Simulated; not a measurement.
# Al4C3, r2SCAN: a self-consistent calculation at fixed positions

Program: an electronic-structure code (development build), plane waves with its own PAW datasets. The cell is strained, with displaced atoms. It was generated, and needn't be a real material.

## Input

Lengths are in Å, energies in eV and positions fractional. Keys for the starting density, mixing and convergence are left out.

```yaml
crystal:
  lattice:
    - [-0.002124, -1.72806, 2.851404]
    - [0.732526, -1.634287, -2.874547]
    - [8.823741, -0.147079, -0.093482]
  atoms:
    - { symbol: Al, position: [0.301601, 0.598227, 0.124839] }
    - { symbol: C, position: [0.215301, 0.457705, 0.343074] }
    - { symbol: Al, position: [0.896551, 0.782174, 0.395194] }
    - { symbol: Al, position: [0.726934, 0.424882, 0.879344] }
    - { symbol: C, position: [0.782749, 0.546965, 0.656246] }
    - { symbol: C, position: [0.003757, 0.009592, 0.011416] }
    - { symbol: Al, position: [0.122841, 0.254722, 0.613099] }
kpoints:
  mp_grid: { grid: [6, 6, 2], shift: [0.0, 0.5, 0.5] }
magnetization:
  spin_polarized: false
scf:
  occupations: { method: fermi_dirac, width: 0.0567 }
  lower_state_search: "off"
hamiltonian:
  pseudopotentials: { kind: paw }
  xc: r2scan
basis:
  ecutwfc: 500
```

## Result

- Free energy: -2917.7069 eV per cell, -416.8153 eV per atom (its zero depends on the PAW datasets)
- Energy extrapolated to zero smearing: -2917.7069 eV per cell
- Valence electrons: 24
- k-points at the start of the run: 36
- Spin: not polarised

Electrons near each atom are the smooth valence density's integral over a sphere (radii in Å: Al 1.40, C 1.06). The spheres may overlap, only waves up to 11 Å⁻¹ are summed, and the values aren't ionic charges.

| Atom | Electrons |
|---|---|
| Al 1 | 2.66 |
| C 2 | 4.11 |
| Al 3 | 2.85 |
| Al 4 | 2.48 |
| C 5 | 4.12 |
| C 6 | 3.82 |
| Al 7 | 2.87 |

Long-wave Fourier components of the smooth valence density, as its integral over the cell times exp(-iG·r), in electrons:

| h k l | d, Å | Re | Im |
|---|---|---|---|
| 0 0 1 | 8.511 | -0.78 | -0.26 |
| 0 0 2 | 4.255 | 1.16 | -0.49 |
| 0 1 1 | 2.970 | 4.37 | -0.39 |
| 1 0 0 | 2.908 | 3.97 | -0.08 |
| 0 1 0 | 2.873 | -2.97 | -0.06 |
| 1 0 1 | 2.867 | -3.00 | -0.19 |
| 1 -1 0 | 2.859 | 3.01 | 0.14 |
| 0 0 3 | 2.837 | 7.10 | -0.49 |
| 1 -1 -1 | 2.830 | -2.59 | 0.18 |
| 0 1 2 | 2.741 | 4.93 | -0.41 |
| 1 0 -1 | 2.650 | 4.99 | 0.11 |
| 1 -1 1 | 2.605 | 5.26 | 0.00 |
| 1 0 2 | 2.559 | 4.91 | -0.23 |
| 1 -1 -2 | 2.540 | 5.16 | 0.39 |

This state isn't known to be the ground state.
